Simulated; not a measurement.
# Se3HoCu6K2, PBE: a self-consistent calculation at fixed positions

Program: an electronic-structure code (development build), plane waves with its own PAW datasets. The cell is a crystal's, with a point defect. It was generated, and needn't be a real material.

## Input

Lengths are in Å, energies in eV and positions fractional. Keys for the starting density, mixing and convergence are left out.

```yaml
crystal:
  lattice:
    - [0.057032, 4.031114, 0.071082]
    - [7.883782, -1.90765, -0.046356]
    - [3.338943, -0.088272, -7.590143]
  atoms:
    - { symbol: Se, position: [0.160595, 0.380513, 0.320317] }
    - { symbol: Ho, position: [0.826166, 0.607734, 0.698877] }
    - { symbol: Se, position: [0.494155, 0.051253, 0.752001] }
    - { symbol: Se, position: [0.471575, 0.956821, 0.242703] }
    - { symbol: Cu, position: [0.071017, 0.123498, 0.595734] }
    - { symbol: Cu, position: [0.918443, 0.874532, 0.410222] }
    - { symbol: Cu, position: [0.31775, 0.629334, 0.440397] }
    - { symbol: Cu, position: [0.663607, 0.372839, 0.559944] }
    - { symbol: Cu, position: [0.424384, 0.823585, 0.623263] }
    - { symbol: Cu, position: [0.631636, 0.188219, 0.365423] }
    - { symbol: K, position: [0.156479, 0.265904, 0.950959] }
    - { symbol: K, position: [0.908562, 0.732145, 0.044818] }
kpoints:
  mp_grid: { grid: [5, 3, 3], shift: [0.5, 0.5, 0.0] }
magnetization:
  spin_polarized: false
scf:
  occupations: { method: fermi_dirac }
  lower_state_search: "off"
hamiltonian:
  pseudopotentials: { kind: paw }
  xc: pbe
basis:
  ecutwfc: 420
```

## Result

- Free energy: -70551.3290 eV per cell, -5879.2774 eV per atom (its zero depends on the PAW datasets)
- Energy extrapolated to zero smearing: -70550.8969 eV per cell
- Valence electrons: 201
- k-points at the start of the run: 23
- Spin: not polarised

Electrons near each atom are the smooth valence density's integral over a sphere (radii in Å: Se 1.40, Ho 1.40, Cu 1.40, K 1.40). The spheres may overlap, only waves up to 11 Å⁻¹ are summed, and the values aren't ionic charges.

| Atom | Electrons |
|---|---|
| Se 1 | 15.17 |
| Ho 2 | 19.29 |
| Se 3 | 15.30 |
| Se 4 | 15.20 |
| Cu 5 | 18.87 |
| Cu 6 | 18.76 |
| Cu 7 | 18.58 |
| Cu 8 | 18.57 |
| Cu 9 | 18.75 |
| Cu 10 | 18.66 |
| K 11 | 7.87 |
| K 12 | 7.85 |

Long-wave Fourier components of the smooth valence density, as its integral over the cell times exp(-iG·r), in electrons:

| h k l | d, Å | Re | Im |
|---|---|---|---|
| 0 0 1 | 7.582 | -85.4 | 4.73 |
| 0 1 0 | 7.234 | 16.4 | 0.97 |
| 0 1 1 | 6.780 | -7.25 | -3.87 |
| 0 1 -1 | 4.417 | 7.04 | 2.57 |
| 0 1 2 | 4.110 | -4.77 | -0.34 |
| 0 2 1 | 3.943 | 31.2 | 1.28 |
| 1 0 0 | 3.921 | -14.0 | 3.41 |
| 1 -1 0 | 3.841 | -18.7 | -3.81 |
| 0 0 2 | 3.791 | -1.02 | -1.30 |
| 1 -1 -1 | 3.640 | -15.8 | -10.2 |
| 0 2 0 | 3.617 | -8.94 | -2.50 |
| 1 0 1 | 3.595 | -0.56 | -5.87 |
| 0 2 2 | 3.390 | -33.5 | 2.98 |
| 1 0 -1 | 3.381 | 18.4 | -2.68 |

This state isn't known to be the ground state.
